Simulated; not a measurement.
# Pd3Tl3Nd3, r2SCAN: a self-consistent calculation at fixed positions

Program: an electronic-structure code (development build), plane waves with its own PAW datasets. The cell is strained, with displaced atoms. It was generated, and needn't be a real material.

## Input

Lengths are in Å, energies in eV and positions fractional. Keys for the starting density, mixing and convergence are left out.

```yaml
crystal:
  lattice:
    - [3.788797, 6.664165, -0.02376]
    - [-3.822758, 6.683772, -0.018737]
    - [-0.00251, -0.012258, 3.83308]
  atoms:
    - { symbol: Pd, position: [1.8e-05, 0.006126, 0.491628] }
    - { symbol: Tl, position: [0.251008, 0.752398, 0.990426] }
    - { symbol: Tl, position: [0.753203, 0.005123, 0.015166] }
    - { symbol: Tl, position: [0.005605, 0.237623, 0.995734] }
    - { symbol: Nd, position: [0.589247, 0.410149, 0.500975] }
    - { symbol: Nd, position: [0.414933, 0.011311, 0.492648] }
    - { symbol: Nd, position: [0.008788, 0.585051, 0.512008] }
    - { symbol: Pd, position: [0.332846, 0.340092, 0.014336] }
    - { symbol: Pd, position: [0.681219, 0.657627, 0.00894] }
kpoints:
  mp_grid: { grid: [3, 3, 5], shift: [0.5, 0.0, 0.5] }
magnetization:
  spin_polarized: false
scf:
  occupations: { method: fermi_dirac }
  lower_state_search: standard
hamiltonian:
  pseudopotentials: { kind: paw }
  xc: r2scan
basis:
  ecutwfc: 500
```

## Result

- Free energy: -77365.9284 eV per cell, -8596.2143 eV per atom (its zero depends on the PAW datasets)
- Energy extrapolated to zero smearing: -77365.3892 eV per cell
- Valence electrons: 135
- k-points at the start of the run: 23
- Spin: not polarised

Electrons near each atom are the smooth valence density's integral over a sphere (radii in Å: Pd 1.40, Tl 1.40, Nd 1.40). The spheres may overlap, only waves up to 11 Å⁻¹ are summed, and the values aren't ionic charges.

| Atom | Electrons |
|---|---|
| Pd 1 | 17.61 |
| Tl 2 | 11.52 |
| Tl 3 | 11.54 |
| Tl 4 | 11.56 |
| Nd 5 | 11.58 |
| Nd 6 | 11.56 |
| Nd 7 | 11.58 |
| Pd 8 | 17.46 |
| Pd 9 | 17.39 |

Long-wave Fourier components of the smooth valence density, as its integral over the cell times exp(-iG·r), in electrons:

| h k l | d, Å | Re | Im |
|---|---|---|---|
| 1 1 0 | 6.674 | 3.91 | 1.04 |
| 0 1 0 | 6.627 | 2.61 | -2.22 |
| 1 0 0 | 6.597 | 4.49 | -0.11 |
| 1 2 0 | 3.850 | 22.2 | -1.04 |
| 0 0 1 | 3.833 | 14.3 | -2.51 |
| 2 1 0 | 3.833 | 22.8 | -2.80 |
| 1 -1 0 | 3.806 | 22.3 | 0.00 |
| 2 2 0 | 3.337 | 6.86 | -1.08 |
| 1 1 -1 | 3.333 | -12.3 | -0.68 |
| 0 1 -1 | 3.321 | -11.8 | 2.14 |
| 1 0 -1 | 3.321 | -11.9 | -0.71 |
| 0 1 1 | 3.315 | -13.7 | -0.32 |
| 1 1 1 | 3.315 | -10.6 | 0.45 |
| 0 2 0 | 3.313 | 8.49 | -3.43 |

This state isn't known to be the ground state.
